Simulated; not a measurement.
# GdHg2, a composed functional: a self-consistent calculation at fixed positions

Program: an electronic-structure code (development build), plane waves with its own PAW datasets. The cell is a known structure type with other elements put in, at an estimated volume. It was generated, and needn't be a real material.

## Input

Lengths are in Å, energies in eV and positions fractional. Keys for the starting density, mixing and convergence are left out.

```yaml
crystal:
  lattice:
    - [5.07258, 0.0, 0.0]
    - [-2.53629, 4.392986, 0.0]
    - [0.0, 0.0, 3.283453]
  atoms:
    - { symbol: Gd, position: [0.0, 0.0, 0.0] }
    - { symbol: Hg, position: [0.3333, 0.6667, 0.5] }
    - { symbol: Hg, position: [0.6666, 0.3333, 0.5] }
kpoints:
  mp_grid: { grid: [4, 4, 6], shift: [0.0, 0.0, 0.0] }
magnetization:
  spin_polarized: false
scf:
  occupations: { method: methfessel_paxton, width: 0.2377 }
  lower_state_search: "off"
hamiltonian:
  pseudopotentials: { kind: paw }
  xc: { exchange: { pbe: 0.12, slater: 0.88 }, correlation: lyp }
basis:
  ecutwfc: 420
```

## Result

- Free energy: -35992.2737 eV per cell, -11997.4246 eV per atom (its zero depends on the PAW datasets)
- Energy extrapolated to zero smearing: -35992.1985 eV per cell
- Valence electrons: 58
- k-points at the start of the run: 28
- Spin: not polarised

Electrons near each atom are the smooth valence density's integral over a sphere (radii in Å: Gd 1.40, Hg 1.40). The spheres may overlap, only waves up to 11 Å⁻¹ are summed, and the values aren't ionic charges.

| Atom | Electrons |
|---|---|
| Gd 1 | 15.84 |
| Hg 2 | 18.63 |
| Hg 3 | 18.63 |

Long-wave Fourier components of the smooth valence density, as its integral over the cell times exp(-iG·r), in electrons:

| h k l | d, Å | Re | Im |
|---|---|---|---|
| 0 1 0 | 4.393 | -2.31 | 0.00 |
| 1 0 0 | 4.393 | -2.32 | -0.01 |
| 1 -1 0 | 4.393 | -2.32 | -0.01 |
| 0 0 1 | 3.284 | -15.5 | 0.00 |
| 0 1 1 | 2.630 | 20.3 | 0.00 |
| 0 1 -1 | 2.630 | 20.3 | 0.00 |
| 1 0 1 | 2.630 | 20.3 | 0.00 |
| 1 0 -1 | 2.630 | 20.3 | 0.00 |
| 1 -1 1 | 2.630 | 20.3 | 0.00 |
| 1 -1 -1 | 2.630 | 20.3 | 0.00 |
| 1 1 0 | 2.536 | 30.1 | 0.01 |
| 1 -2 0 | 2.536 | 30.1 | 0.01 |
| 2 -1 0 | 2.536 | 30.1 | 0.01 |
| 0 2 0 | 2.196 | -1.24 | 0.00 |

This state isn't known to be the ground state.
